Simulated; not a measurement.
# STh, PBE: a self-consistent calculation at fixed positions

Program: an electronic-structure code (development build), plane waves with its own PAW datasets. The cell is a known structure type with other elements put in, at an estimated volume. It was generated, and needn't be a real material.

## Input

Lengths are in Å, energies in eV and positions fractional. Keys for the starting density, mixing and convergence are left out.

```yaml
crystal:
  lattice:
    - [0.0, 2.852839, 2.852839]
    - [2.852839, 0.0, 2.852839]
    - [2.852839, 2.852839, 0.0]
  atoms:
    - { symbol: S, position: [0.5, 0.5, 0.5] }
    - { symbol: Th, position: [0.0, 0.0, 0.0] }
kpoints:
  mp_grid: { grid: [6, 6, 6], shift: [0.0, 0.0, 0.0] }
magnetization:
  spin_polarized: false
scf:
  occupations: { method: fermi_dirac }
  lower_state_search: "off"
hamiltonian:
  pseudopotentials: { kind: paw }
  xc: pbe
basis:
  ecutwfc: 420
```

## Result

- Free energy: -14139.4242 eV per cell, -7069.7121 eV per atom (its zero depends on the PAW datasets)
- Energy extrapolated to zero smearing: -14139.3900 eV per cell
- Valence electrons: 18
- k-points at the start of the run: 16
- Spin: not polarised

Electrons near each atom are the smooth valence density's integral over a sphere (radii in Å: S 1.32, Th 1.40). The spheres may overlap, only waves up to 11 Å⁻¹ are summed, and the values aren't ionic charges.

| Atom | Electrons |
|---|---|
| S 1 | 5.59 |
| Th 2 | 8.63 |

Long-wave Fourier components of the smooth valence density, as its integral over the cell times exp(-iG·r), in electrons:

| h k l | d, Å | Re | Im |
|---|---|---|---|
| 0 0 1 | 3.294 | 1.52 | 0.00 |
| 0 1 0 | 3.294 | 1.52 | 0.00 |
| 1 0 0 | 3.294 | 1.52 | 0.00 |
| 1 1 1 | 3.294 | 1.52 | 0.00 |
| 0 1 1 | 2.853 | 5.81 | 0.00 |
| 1 0 1 | 2.853 | 5.81 | 0.00 |
| 1 1 0 | 2.853 | 5.81 | 0.00 |
| 0 1 -1 | 2.017 | 1.96 | 0.00 |
| 1 0 -1 | 2.017 | 1.96 | 0.00 |
| 1 1 2 | 2.017 | 1.96 | 0.00 |
| 1 2 1 | 2.017 | 1.96 | 0.00 |
| 1 -1 0 | 2.017 | 1.96 | 0.00 |
| 2 1 1 | 2.017 | 1.96 | 0.00 |
| 0 1 2 | 1.720 | 0.06 | 0.00 |

This state isn't known to be the ground state.
